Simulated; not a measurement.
# H3MgNb2O9, r2SCAN +U: a self-consistent calculation at fixed positions

Program: an electronic-structure code (development build), plane waves with its own PAW datasets. The cell is a slab in vacuum. It was generated, and needn't be a real material.

## Input

Lengths are in Å, energies in eV and positions fractional. Keys for the starting density, mixing and convergence are left out.

```yaml
crystal:
  lattice:
    - [6.020013, 0.0, 0.0]
    - [-0.084609, -4.884283, 0.0]
    - [0.0, 0.0, 14.892349]
  atoms:
    - { symbol: H, position: [0.680823, 0.548449, 0.072438] }
    - { symbol: H, position: [0.336598, 0.039515, 0.161237] }
    - { symbol: H, position: [0.016547, 0.545777, 0.258271] }
    - { symbol: Mg, position: [0.515325, 0.546373, 0.261765] }
    - { symbol: Nb, position: [0.179854, 0.551757, 0.066811] }
    - { symbol: Nb, position: [0.827361, 0.054819, 0.164717] }
    - { symbol: O, position: [0.001035, 0.800069, 0.117033] }
    - { symbol: O, position: [0.004481, 0.060654, 0.257349] }
    - { symbol: O, position: [0.006098, 0.287654, 0.113769] }
    - { symbol: O, position: [0.323357, 0.307478, 0.026306] }
    - { symbol: O, position: [0.331377, 0.550187, 0.161006] }
    - { symbol: O, position: [0.333157, 0.776678, 0.026439] }
    - { symbol: O, position: [0.679362, 0.048346, 0.071631] }
    - { symbol: O, position: [0.68748, 0.295151, 0.208883] }
    - { symbol: O, position: [0.672791, 0.802504, 0.205981] }
kpoints:
  mp_grid: { grid: [3, 4, 1], shift: [0.0, 0.5, 0.0] }
magnetization:
  spin_polarized: false
scf:
  occupations: { method: fermi_dirac }
  lower_state_search: "off"
hamiltonian:
  pseudopotentials: { kind: paw }
  xc: r2scan
  hubbard:
    projectors: all-electron-ortho-atomic
    sites: [{ species: Nb, l: d, u_eff: 3.27 }]
basis:
  ecutwfc: 500
```

## Result

- Free energy: -16176.4224 eV per cell, -1078.4282 eV per atom (its zero depends on the PAW datasets)
- Energy extrapolated to zero smearing: -16176.2382 eV per cell
- Valence electrons: 93
- k-points at the start of the run: 6
- Spin: not polarised

Electrons near each atom are the smooth valence density's integral over a sphere (radii in Å: H 0.66, Mg 1.40, Nb 1.40, O 0.95). The spheres may overlap, only waves up to 11 Å⁻¹ are summed, and the values aren't ionic charges.

| Atom | Electrons |
|---|---|
| H 1 | 0.31 |
| H 2 | 0.31 |
| H 3 | 0.37 |
| Mg 4 | 10.31 |
| Nb 5 | 15.68 |
| Nb 6 | 16.24 |
| O 7 | 5.96 |
| O 8 | 5.65 |
| O 9 | 6.03 |
| O 10 | 5.87 |
| O 11 | 5.93 |
| O 12 | 5.98 |
| O 13 | 5.77 |
| O 14 | 6.10 |
| O 15 | 6.02 |

Eigenvalues of the Hubbard occupation matrices (for one spin):

- Nb 5 4d: 0.30 0.30 0.33 0.35 0.41
- Nb 6 4d: 0.30 0.31 0.31 0.38 0.39

Long-wave Fourier components of the smooth valence density, as its integral over the cell times exp(-iG·r), in electrons:

| h k l | d, Å | Re | Im |
|---|---|---|---|
| 0 0 1 | 14.892 | 50.6 | -62.7 |
| 0 0 2 | 7.446 | -10.1 | -48.9 |
| 1 0 0 | 6.019 | 2.54 | 0.70 |
| 1 0 1 | 5.580 | 14.7 | -11.0 |
| 1 0 -1 | 5.580 | -6.23 | -6.81 |
| 0 0 3 | 4.964 | -13.7 | -8.24 |
| 0 1 0 | 4.884 | -3.74 | 0.47 |
| 1 0 2 | 4.681 | 4.66 | -31.3 |
| 1 0 -2 | 4.681 | 0.58 | -12.8 |
| 0 1 1 | 4.641 | -2.51 | 1.72 |
| 0 1 -1 | 4.641 | -1.84 | -0.29 |
| 0 1 2 | 4.084 | -2.62 | 0.15 |
| 0 1 -2 | 4.084 | -2.22 | 2.57 |
| 1 0 3 | 3.830 | -21.9 | -29.8 |

This state isn't known to be the ground state.
